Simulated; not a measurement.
# C2F4H2, a composed functional: a self-consistent calculation at fixed positions

Program: an electronic-structure code (development build), plane waves with its own PAW datasets. The system is an isolated atom, molecule or cluster in a periodic box.

## Input

Lengths are in Å, energies in eV and positions fractional. Keys for the starting density, mixing and convergence are left out.

```yaml
crystal:
  lattice:
    - [12.527543, 0.0, 0.0]
    - [0.0, 12.596965, 0.0]
    - [0.0, 0.0, 12.396966]
  atoms:
    - { symbol: C, position: [0.490879933, 0.432971589, 0.500636328] }
    - { symbol: C, position: [0.509669861, 0.55481896, 0.515015732] }
    - { symbol: F, position: [0.50636419, 0.412042055, 0.39849168] }
    - { symbol: F, position: [0.394338131, 0.412889784, 0.528623422] }
    - { symbol: H, position: [0.546702129, 0.392164912, 0.546351593] }
    - { symbol: H, position: [0.508076476, 0.57095953, 0.60150832] }
    - { symbol: F, position: [0.605661869, 0.582360371, 0.478545079] }
    - { symbol: F, position: [0.433352815, 0.607835088, 0.467323956] }
kpoints:
  mp_grid: { grid: [1, 1, 1], shift: [0.0, 0.0, 0.0] }
magnetization:
  spin_polarized: false
scf:
  occupations: { method: fermi_dirac }
  lower_state_search: "off"
hamiltonian:
  pseudopotentials: { kind: paw }
  xc: { exchange: rpw86, correlation: lda }
basis:
  ecutwfc: 420
```

## Result

- Free energy: -3847.8725 eV per cell, -480.9841 eV per atom (its zero depends on the PAW datasets)
- Energy extrapolated to zero smearing: -3847.8725 eV per cell
- Valence electrons: 38
- k-points at the start of the run: 1
- Spin: not polarised

Electrons near each atom are the smooth valence density's integral over a sphere (radii in Å: C 1.06, F 0.96, H 0.66). The spheres may overlap, only waves up to 11 Å⁻¹ are summed, and the values aren't ionic charges.

| Atom | Electrons |
|---|---|
| C 1 | 5.80 |
| C 2 | 5.53 |
| F 3 | 6.91 |
| F 4 | 6.93 |
| H 5 | 0.98 |
| H 6 | 0.92 |
| F 7 | 6.87 |
| F 8 | 6.90 |

Long-wave Fourier components of the smooth valence density, as its integral over the cell times exp(-iG·r), in electrons:

| h k l | d, Å | Re | Im |
|---|---|---|---|
| 0 1 0 | 12.597 | -31.8 | 0.11 |
| 1 0 0 | 12.527 | -33.5 | -2.24 |
| 0 0 1 | 12.397 | -35.2 | -4.14 |
| 1 1 0 | 8.883 | 25.7 | 1.82 |
| 1 -1 0 | 8.883 | 30.6 | 1.41 |
| 0 1 1 | 8.836 | 29.2 | 2.63 |
| 0 1 -1 | 8.836 | 29.9 | -4.04 |
| 1 0 1 | 8.812 | 31.8 | 6.21 |
| 1 0 -1 | 8.812 | 30.1 | -1.84 |
| 1 1 1 | 7.221 | -23.7 | -4.97 |
| 1 1 -1 | 7.221 | -23.5 | 2.59 |
| 1 -1 1 | 7.221 | -29.8 | -4.69 |
| 1 -1 -1 | 7.221 | -27.0 | 0.75 |
| 0 2 0 | 6.298 | 16.4 | 0.17 |

This state isn't known to be the ground state.
